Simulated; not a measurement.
# Li6Yb2, PBE: a self-consistent calculation at fixed positions

Program: an electronic-structure code (development build), plane waves with its own PAW datasets. The cell is a known structure type with other elements put in, at an estimated volume. It was generated, and needn't be a real material.

## Input

Lengths are in Å, energies in eV and positions fractional. Keys for the starting density, mixing and convergence are left out.

```yaml
crystal:
  lattice:
    - [3.75854336, 3.75854336, 0.0]
    - [3.75854336, -3.75854336, 0.0]
    - [0.0, 0.0, 3.75854336]
  atoms:
    - { symbol: Li, position: [0.25, 0.75, 0.5] }
    - { symbol: Li, position: [0.75, 0.25, 0.5] }
    - { symbol: Li, position: [0.25, 0.25, 0.5] }
    - { symbol: Li, position: [0.75, 0.75, 0.5] }
    - { symbol: Li, position: [0.0, 0.5, 0.0] }
    - { symbol: Li, position: [0.5, 0.0, 0.0] }
    - { symbol: Yb, position: [0.0, 0.0, 0.0] }
    - { symbol: Yb, position: [0.5, 0.5, 0.0] }
kpoints:
  mp_grid: { grid: [4, 4, 5], shift: [0.5, 0.5, 0.5] }
magnetization:
  spin_polarized: true
scf:
  occupations: { method: fermi_dirac }
hamiltonian:
  pseudopotentials: { kind: paw }
  xc: pbe
basis:
  ecutwfc: 420
```

## Result

- Free energy: -28811.1492 eV per cell, -3601.3936 eV per atom (its zero depends on the PAW datasets)
- Energy extrapolated to zero smearing: -28811.0470 eV per cell
- Valence electrons: 66
- k-points at the start of the run: 9
- Spin: collinear
- Total spin moment of the cell: about 2.3 μB

Electrons near each atom are the smooth valence density's integral over a sphere (radii in Å: Li 1.40, Yb 1.40). The spheres may overlap, only waves up to 11 Å⁻¹ are summed, and the values aren't ionic charges. The spin moments are the program's own, from other spheres that don't overlap.

| Atom | Electrons | Spin moment, μB |
|---|---|---|
| Li 1 | 3.17 | 0.13 |
| Li 2 | 3.17 | 0.13 |
| Li 3 | 3.17 | 0.13 |
| Li 4 | 3.17 | 0.13 |
| Li 5 | 3.17 | 0.13 |
| Li 6 | 3.17 | 0.13 |
| Yb 7 | 22.38 | 0.13 |
| Yb 8 | 22.38 | 0.13 |

Long-wave Fourier components of the smooth valence density, as its integral over the cell times exp(-iG·r), in electrons:

| h k l | d, Å | Re | Im |
|---|---|---|---|
| 0 0 1 | 3.759 | 32.6 | 0.00 |
| 1 1 0 | 3.759 | 32.6 | 0.00 |
| 1 -1 0 | 3.759 | 32.6 | 0.00 |
| 0 2 0 | 2.658 | 27.0 | 0.00 |
| 1 1 1 | 2.658 | 27.0 | 0.00 |
| 1 1 -1 | 2.658 | 27.0 | 0.00 |
| 1 -1 1 | 2.658 | 27.0 | 0.00 |
| 1 -1 -1 | 2.658 | 27.0 | 0.00 |
| 2 0 0 | 2.658 | 27.0 | 0.00 |
| 0 2 1 | 2.170 | 34.9 | 0.00 |
| 0 2 -1 | 2.170 | 34.9 | 0.00 |
| 2 0 1 | 2.170 | 34.9 | 0.00 |
| 2 0 -1 | 2.170 | 34.9 | 0.00 |
| 0 0 2 | 1.879 | 31.0 | 0.00 |

This state isn't known to be the ground state.
